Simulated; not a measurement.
# TmCl2, PBE +U: a self-consistent calculation at fixed positions

Program: an electronic-structure code (development build), plane waves with its own PAW datasets. The cell is a known structure type with other elements put in, at an estimated volume. It was generated, and needn't be a real material.

## Input

Lengths are in Å, energies in eV and positions fractional. Keys for the starting density, mixing and convergence are left out.

```yaml
crystal:
  lattice:
    - [0.0, 3.23679534, 3.23679534]
    - [3.23679534, 0.0, 3.23679534]
    - [3.23679534, 3.23679534, 0.0]
  atoms:
    - { symbol: Tm, position: [0.0, 0.0, 0.0], spin: 1.0 }
    - { symbol: Cl, position: [0.25, 0.25, 0.25] }
    - { symbol: Cl, position: [0.75, 0.75, 0.75] }
kpoints:
  mp_grid: { grid: [5, 5, 5], shift: [0.0, 0.0, 0.0] }
magnetization:
  spin_polarized: true
scf:
  occupations: { method: fermi_dirac, width: 0.0253 }
hamiltonian:
  pseudopotentials: { kind: paw }
  xc: pbe
  hubbard:
    projectors: all-electron-ortho-atomic
    sites: [{ species: Tm, l: f, u_eff: 2.5 }]
basis:
  ecutwfc: 420
```

## Result

- Free energy: -15076.9061 eV per cell, -5025.6354 eV per atom (its zero depends on the PAW datasets)
- Energy extrapolated to zero smearing: -15076.9061 eV per cell
- Valence electrons: 37
- k-points at the start of the run: 10
- Spin: collinear
- Total spin moment of the cell: about 1.0 μB

Electrons near each atom are the smooth valence density's integral over a sphere (radii in Å: Tm 1.40, Cl 1.28). The spheres may overlap, only waves up to 11 Å⁻¹ are summed, and the values aren't ionic charges. The spin moments are the program's own, from other spheres that don't overlap.

| Atom | Electrons | Spin moment, μB |
|---|---|---|
| Tm 1 | 20.89 | 1.01 |
| Cl 2 | 6.33 | 0.00 |
| Cl 3 | 6.33 | 0.00 |

Eigenvalues of the Hubbard occupation matrices (spin up; spin down):

- Tm 1 4f: 1.00 1.00 1.00 1.00 1.00 1.00 1.00; 0.01 0.99 0.99 0.99 1.00 1.00 1.00

Long-wave Fourier components of the smooth valence density, as the integral over the cell of the density times exp(-iG·r), in electrons:

| h k l | d, Å | Re | Im |
|---|---|---|---|
| 0 1 0 | 3.737 | 17.7 | 0.00 |
| 1 0 0 | 3.737 | 17.7 | 0.00 |
| 1 1 1 | 3.737 | 17.7 | 0.00 |
| 0 0 1 | 3.737 | 17.7 | 0.00 |
| 0 1 1 | 3.237 | 8.70 | 0.00 |
| 1 0 1 | 3.237 | 8.70 | 0.00 |
| 1 1 0 | 3.237 | 8.70 | 0.00 |
| 1 2 1 | 2.289 | 17.5 | 0.00 |
| 2 1 1 | 2.289 | 17.5 | 0.00 |
| 1 1 2 | 2.289 | 17.5 | 0.00 |
| 1 -1 0 | 2.289 | 17.5 | 0.00 |
| 0 1 -1 | 2.289 | 17.5 | 0.00 |
| 1 0 -1 | 2.289 | 17.5 | 0.00 |
| 0 1 2 | 1.952 | 11.5 | 0.00 |

This state isn't known to be the ground state. An open f shell has many self-consistent states, and a run often ends in a higher one.
